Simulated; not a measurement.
# Si2As2Ta2, PBE: a self-consistent calculation at fixed positions

Program: an electronic-structure code (development build), plane waves with its own PAW datasets. The cell is strained, with displaced atoms. It was generated, and needn't be a real material.

## Input

Lengths are in Å, energies in eV and positions fractional. Keys for the starting density, mixing and convergence are left out.

```yaml
crystal:
  lattice:
    - [3.484613, -0.03836, 0.179059]
    - [-0.03836, 3.509729, -0.061134]
    - [0.402077, -0.137275, 7.979416]
  atoms:
    - { symbol: Si, position: [0.977852, 0.009917, 0.99604] }
    - { symbol: Si, position: [0.485899, 0.498439, 0.997051] }
    - { symbol: As, position: [0.503299, 0.996692, 0.617404] }
    - { symbol: As, position: [0.010632, 0.487178, 0.388212] }
    - { symbol: Ta, position: [0.472994, 0.012875, 0.258313] }
    - { symbol: Ta, position: [0.0, 0.52733, 0.742808] }
kpoints:
  mp_grid: { grid: [5, 5, 3], shift: [0.0, 0.5, 0.5] }
magnetization:
  spin_polarized: false
scf:
  occupations: { method: fermi_dirac }
  lower_state_search: "off"
hamiltonian:
  pseudopotentials: { kind: paw }
  xc: pbe
basis:
  ecutwfc: 420
```

## Result

- Free energy: -30850.7686 eV per cell, -5141.7948 eV per atom (its zero depends on the PAW datasets)
- Energy extrapolated to zero smearing: -30850.7453 eV per cell
- Valence electrons: 64
- k-points at the start of the run: 38
- Spin: not polarised

Electrons near each atom are the smooth valence density's integral over a sphere (radii in Å: Si 1.40, As 1.40, Ta 1.40). The spheres may overlap, only waves up to 11 Å⁻¹ are summed, and the values aren't ionic charges.

| Atom | Electrons |
|---|---|
| Si 1 | 3.81 |
| Si 2 | 3.79 |
| As 3 | 14.32 |
| As 4 | 14.35 |
| Ta 5 | 11.33 |
| Ta 6 | 11.37 |

Long-wave Fourier components of the smooth valence density, as its integral over the cell times exp(-iG·r), in electrons:

| h k l | d, Å | Re | Im |
|---|---|---|---|
| 0 0 1 | 7.945 | -15.5 | 0.52 |
| 0 0 2 | 3.973 | -10.2 | 0.19 |
| 0 1 0 | 3.508 | 0.11 | -0.06 |
| 1 0 0 | 3.471 | 0.09 | -1.72 |
| 1 0 1 | 3.305 | -2.06 | 1.01 |
| 0 1 -1 | 3.249 | 2.70 | 0.68 |
| 0 1 1 | 3.170 | -2.32 | 0.26 |
| 1 0 -1 | 3.069 | 1.55 | 0.62 |
| 1 0 2 | 2.755 | 1.48 | 18.7 |
| 0 1 -2 | 2.673 | -1.76 | 16.7 |
| 0 0 3 | 2.648 | 13.1 | -0.47 |
| 0 1 2 | 2.587 | 0.36 | -17.6 |
| 1 0 -2 | 2.492 | -0.35 | -15.6 |
| 1 -1 0 | 2.491 | -26.3 | -0.36 |

This state isn't known to be the ground state.
